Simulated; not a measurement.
# Sn4Zn2Pt8, PBE: a self-consistent calculation at fixed positions

Program: an electronic-structure code (development build), plane waves with its own PAW datasets. The cell is a known structure type with other elements put in, then strained and with its atoms displaced. It was generated, and needn't be a real material.

## Input

Lengths are in Å, energies in eV and positions fractional. Keys for the starting density, mixing and convergence are left out.

```yaml
crystal:
  lattice:
    - [-0.054787, 5.064427, 5.127982]
    - [5.015388, 0.012677, 5.060518]
    - [4.952808, 4.934382, 0.075257]
  atoms:
    - { symbol: Sn, position: [0.003392, 0.007706, 0.998198] }
    - { symbol: Sn, position: [0.501006, 0.999767, 0.990224] }
    - { symbol: Sn, position: [0.998819, 0.996996, 0.50806] }
    - { symbol: Sn, position: [0.999303, 0.502366, 0.001108] }
    - { symbol: Zn, position: [0.359804, 0.365405, 0.38795] }
    - { symbol: Zn, position: [0.608726, 0.607849, 0.63561] }
    - { symbol: Pt, position: [0.236445, 0.232941, 0.233827] }
    - { symbol: Pt, position: [0.204551, 0.764825, 0.768282] }
    - { symbol: Pt, position: [0.240485, 0.229605, 0.799513] }
    - { symbol: Pt, position: [0.764352, 0.205143, 0.767893] }
    - { symbol: Pt, position: [0.786318, 0.232486, 0.231719] }
    - { symbol: Pt, position: [0.754248, 0.768868, 0.782735] }
    - { symbol: Pt, position: [0.227957, 0.799072, 0.231904] }
    - { symbol: Pt, position: [0.753931, 0.758937, 0.212594] }
kpoints:
  mp_grid: { grid: [3, 3, 3], shift: [0.0, 0.5, 0.0] }
magnetization:
  spin_polarized: false
scf:
  occupations: { method: fermi_dirac, width: 0.0151 }
  lower_state_search: "off"
hamiltonian:
  pseudopotentials: { kind: paw }
  xc: pbe
basis:
  ecutwfc: 420
```

## Result

- Free energy: -130904.2594 eV per cell, -9350.3042 eV per atom (its zero depends on the PAW datasets)
- Energy extrapolated to zero smearing: -130904.2573 eV per cell
- Valence electrons: 224
- k-points at the start of the run: 14
- Spin: not polarised

Electrons near each atom are the smooth valence density's integral over a sphere (radii in Å: Sn 1.40, Zn 1.40, Pt 1.40). The spheres may overlap, only waves up to 11 Å⁻¹ are summed, and the values aren't ionic charges.

| Atom | Electrons |
|---|---|
| Sn 1 | 13.61 |
| Sn 2 | 13.73 |
| Sn 3 | 13.46 |
| Sn 4 | 13.50 |
| Zn 5 | 11.65 |
| Zn 6 | 11.67 |
| Pt 7 | 17.43 |
| Pt 8 | 17.49 |
| Pt 9 | 17.58 |
| Pt 10 | 17.50 |
| Pt 11 | 17.39 |
| Pt 12 | 17.57 |
| Pt 13 | 17.47 |
| Pt 14 | 17.37 |

Long-wave Fourier components of the smooth valence density, as its integral over the cell times exp(-iG·r), in electrons:

| h k l | d, Å | Re | Im |
|---|---|---|---|
| 1 0 0 | 5.894 | 23.1 | -1.15 |
| 1 1 1 | 5.808 | -26.6 | 0.88 |
| 0 1 0 | 5.790 | 26.7 | -1.48 |
| 0 0 1 | 5.693 | 28.4 | 1.90 |
| 1 1 0 | 5.055 | 0.40 | -1.08 |
| 0 1 1 | 5.010 | 1.45 | 1.89 |
| 1 0 1 | 4.990 | 0.58 | -0.08 |
| 2 1 1 | 3.603 | -20.9 | -3.95 |
| 1 -1 0 | 3.578 | 22.0 | -0.60 |
| 1 2 1 | 3.562 | -21.9 | -8.60 |
| 1 0 -1 | 3.555 | 20.9 | 3.70 |
| 0 1 -1 | 3.502 | 21.6 | 1.16 |
| 1 1 2 | 3.495 | -22.9 | -6.15 |
| 2 1 0 | 3.071 | 26.3 | 2.72 |

This state isn't known to be the ground state.
